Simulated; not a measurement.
# Cl6Sc2Rh2, a composed functional: a self-consistent calculation at fixed positions

Program: an electronic-structure code (development build), plane waves with its own PAW datasets. The cell is a known structure type with other elements put in, at an estimated volume. It was generated, and needn't be a real material.

## Input

Lengths are in Å, energies in eV and positions fractional. Keys for the starting density, mixing and convergence are left out.

```yaml
crystal:
  lattice:
    - [6.837202, 0.0, 0.0]
    - [-3.418601, 5.921193, 0.0]
    - [0.0, 0.0, 5.62325]
  atoms:
    - { symbol: Cl, position: [0.1611, 0.8389, 0.25] }
    - { symbol: Cl, position: [0.3222, 0.1611, 0.75] }
    - { symbol: Cl, position: [0.1611, 0.3222, 0.25] }
    - { symbol: Cl, position: [0.8389, 0.1611, 0.75] }
    - { symbol: Cl, position: [0.6778, 0.8389, 0.25] }
    - { symbol: Cl, position: [0.8389, 0.6778, 0.75] }
    - { symbol: Sc, position: [0.0, 0.0, 0.0] }
    - { symbol: Sc, position: [0.0, 0.0, 0.5] }
    - { symbol: Rh, position: [0.3333, 0.6667, 0.75] }
    - { symbol: Rh, position: [0.6666, 0.3333, 0.25] }
kpoints:
  mp_grid: { grid: [2, 2, 2], shift: [0, 0, 0] }
magnetization:
  spin_polarized: false
scf:
  occupations: { method: fermi_dirac }
hamiltonian:
  pseudopotentials: { kind: paw }
  xc: { preset: r2scan0, exx: 0.203 }
basis:
  ecutwfc: 500
```

## Result

The hybrid ran on the mesh above. Its free energy and density were then corrected to a 3×3×3 mesh, by adding the change that an r2SCAN run showed between the two meshes.

- Free energy: -23615.5158 eV per cell, -2361.5516 eV per atom (its zero depends on the PAW datasets)
- Valence electrons: 98
- k-points at the start of the run: 6
- Spin: not polarised

Electrons near each atom are the smooth valence density's integral over a sphere (radii in Å: Cl 1.28, Sc 1.40, Rh 1.40). The spheres may overlap, only waves up to 11 Å⁻¹ are summed, and the values aren't ionic charges.

| Atom | Electrons |
|---|---|
| Cl 1 | 6.35 |
| Cl 2 | 6.35 |
| Cl 3 | 6.35 |
| Cl 4 | 6.34 |
| Cl 5 | 6.34 |
| Cl 6 | 6.35 |
| Sc 7 | 10.11 |
| Sc 8 | 10.11 |
| Rh 9 | 15.75 |
| Rh 10 | 15.75 |

Long-wave Fourier components of the smooth valence density, as its integral over the cell times exp(-iG·r), in electrons:

| h k l | d, Å | Re | Im |
|---|---|---|---|
| 0 1 0 | 5.921 | 10.7 | 0.00 |
| 1 0 0 | 5.921 | 10.7 | -0.06 |
| 1 -1 0 | 5.921 | 10.7 | -0.06 |
| 0 1 1 | 4.077 | -15.1 | 0.00 |
| 0 1 -1 | 4.077 | 15.1 | 0.00 |
| 1 0 1 | 4.077 | 15.0 | -0.04 |
| 1 0 -1 | 4.077 | -15.0 | 0.04 |
| 1 -1 1 | 4.077 | -15.0 | 0.04 |
| 1 -1 -1 | 4.077 | 15.0 | -0.04 |
| 1 1 0 | 3.419 | 29.6 | 0.01 |
| 1 -2 0 | 3.419 | 29.6 | 0.01 |
| 2 -1 0 | 3.419 | 29.5 | 0.01 |
| 0 2 0 | 2.961 | -8.55 | 0.00 |
| 2 0 0 | 2.961 | -8.43 | 0.18 |

This state isn't known to be the ground state.
